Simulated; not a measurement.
# Pt3Ce3Mg3, r2SCAN: a self-consistent calculation at fixed positions

Program: an electronic-structure code (development build), plane waves with its own PAW datasets. The cell is a slab in vacuum. It was generated, and needn't be a real material.

## Input

Lengths are in Å, energies in eV and positions fractional. Keys for the starting density, mixing and convergence are left out.

```yaml
crystal:
  lattice:
    - [7.556724, 0.0, 0.0]
    - [-0.02445, -4.181189, 0.0]
    - [0.0, 0.0, 22.84141751]
  atoms:
    - { symbol: Pt, position: [0.955085, 0.036081, 0.40882649] }
    - { symbol: Ce, position: [0.339008, 0.042593, 0.37213102] }
    - { symbol: Ce, position: [0.250468, 0.037122, 0.55258672] }
    - { symbol: Ce, position: [0.728737, 0.961626, 0.50238719] }
    - { symbol: Mg, position: [0.73292, 0.536448, 0.41388964] }
    - { symbol: Mg, position: [0.061885, 0.512656, 0.45577135] }
    - { symbol: Mg, position: [0.552681, 0.403573, 0.62786898] }
    - { symbol: Pt, position: [0.441417, 0.538504, 0.48313405] }
    - { symbol: Pt, position: [0.888207, 0.511324, 0.58801098] }
kpoints:
  mp_grid: { grid: [3, 4, 1], shift: [0.5, 0.5, 0.0] }
magnetization:
  spin_polarized: false
scf:
  occupations: { method: fermi_dirac }
  lower_state_search: standard
hamiltonian:
  pseudopotentials: { kind: paw }
  xc: r2scan
efield:
  axis: 3
  dipole_correction: true
  amplitude: 0.026
basis:
  ecutwfc: 500
```

## Result

- Free energy: -63158.8761 eV per cell, -7017.6529 eV per atom (its zero depends on the PAW datasets)
- Energy extrapolated to zero smearing: -63158.4790 eV per cell
- Valence electrons: 120
- k-points at the start of the run: 6
- Spin: not polarised

Electrons near each atom are the smooth valence density's integral over a sphere (radii in Å: Pt 1.40, Ce 1.40, Mg 1.40). The spheres may overlap, only waves up to 11 Å⁻¹ are summed, and the values aren't ionic charges.

| Atom | Electrons |
|---|---|
| Pt 1 | 17.15 |
| Ce 2 | 9.22 |
| Ce 3 | 9.24 |
| Ce 4 | 9.41 |
| Mg 5 | 9.20 |
| Mg 6 | 9.30 |
| Mg 7 | 8.76 |
| Pt 8 | 17.01 |
| Pt 9 | 16.85 |

Long-wave Fourier components of the smooth valence density, as the integral over the cell of the density times exp(-iG·r), in electrons:

| h k l | d, Å | Re | Im |
|---|---|---|---|
| 0 0 1 | 22.841 | -104 | -7.34 |
| 0 0 2 | 11.421 | 63.9 | 11.9 |
| 0 0 3 | 7.614 | -19.0 | -13.0 |
| 1 0 0 | 7.557 | 5.48 | 9.73 |
| 1 0 1 | 7.174 | -10.1 | -13.1 |
| 1 0 -1 | 7.174 | -0.12 | -3.56 |
| 1 0 2 | 6.302 | 8.49 | 11.3 |
| 1 0 -2 | 6.302 | -2.83 | -3.03 |
| 0 0 4 | 5.710 | -12.9 | 11.9 |
| 1 0 3 | 5.363 | 1.90 | -3.48 |
| 1 0 -3 | 5.363 | 4.57 | 8.48 |
| 0 0 5 | 4.568 | 24.2 | -10.1 |
| 1 0 4 | 4.556 | -17.9 | -7.67 |
| 1 0 -4 | 4.556 | -8.44 | -11.7 |

This state isn't known to be the ground state. Spin polarisation was switched off, and a magnetic state may lie much lower.
